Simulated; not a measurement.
# Ba2CuBrO2, HSE06: a self-consistent calculation at fixed positions

Program: an electronic-structure code (development build), plane waves with its own PAW datasets. The cell is strained, with displaced atoms. It was generated, and needn't be a real material.

## Input

Lengths are in Å, energies in eV and positions fractional. Keys for the starting density, mixing and convergence are left out.

```yaml
crystal:
  lattice:
    - [4.283078, -0.01915, 0.023048]
    - [-2.158124, 3.716544, -0.03702]
    - [-2.094276, 1.1778, 9.755902]
  atoms:
    - { symbol: Ba, position: [0.739938, 0.254275, 0.23865] }
    - { symbol: Ba, position: [0.247248, 0.748706, 0.762543] }
    - { symbol: Cu, position: [0.512666, 0.504051, 0.501475] }
    - { symbol: Br, position: [0.999941, 0.009452, 0.998722] }
    - { symbol: O, position: [0.445626, 0.568146, 0.315579] }
    - { symbol: O, position: [0.557365, 0.440023, 0.686717] }
kpoints:
  mp_grid: { grid: [3, 3, 1], shift: [0, 0, 0] }
magnetization:
  spin_polarized: false
scf:
  occupations: { method: fermi_dirac, width: 0.0361 }
hamiltonian:
  pseudopotentials: { kind: paw }
  xc: hse06
basis:
  ecutwfc: 420
```

## Result

The hybrid ran on the mesh above. Its free energy and density were then corrected to a 5×5×2 mesh, by adding the change that a PBE run showed between the two meshes.

- Free energy: -22460.1089 eV per cell, -3743.3515 eV per atom (its zero depends on the PAW datasets)
- Valence electrons: 58
- k-points at the start of the run: 5
- Spin: not polarised

Electrons near each atom are the smooth valence density's integral over a sphere (radii in Å: Ba 1.40, Cu 1.40, Br 1.40, O 0.95). The spheres may overlap, only waves up to 11 Å⁻¹ are summed, and the values aren't ionic charges.

| Atom | Electrons |
|---|---|
| Ba 1 | 7.40 |
| Ba 2 | 7.40 |
| Cu 3 | 19.16 |
| Br 4 | 6.17 |
| O 5 | 5.69 |
| O 6 | 5.69 |

Long-wave Fourier components of the smooth valence density, as its integral over the cell times exp(-iG·r), in electrons:

| h k l | d, Å | Re | Im |
|---|---|---|---|
| 0 0 1 | 9.775 | -15.3 | 0.26 |
| 0 0 2 | 4.887 | 1.78 | -0.02 |
| 1 -1 -1 | 3.686 | -21.6 | 0.68 |
| 0 1 0 | 3.684 | -21.5 | 0.41 |
| 1 0 0 | 3.666 | -21.7 | 1.34 |
| 1 -1 0 | 3.622 | 17.8 | -0.95 |
| 0 1 1 | 3.582 | 17.7 | -0.86 |
| 1 0 -1 | 3.580 | 17.3 | -1.54 |
| 0 1 -1 | 3.326 | 26.8 | -0.53 |
| 1 0 1 | 3.302 | 27.1 | -1.04 |
| 1 -1 -2 | 3.298 | 26.5 | 0.06 |
| 0 0 3 | 3.258 | -4.49 | 0.32 |
| 1 -1 1 | 3.166 | -9.26 | 1.15 |
| 1 0 -2 | 3.123 | -8.82 | 0.83 |

This state isn't known to be the ground state.
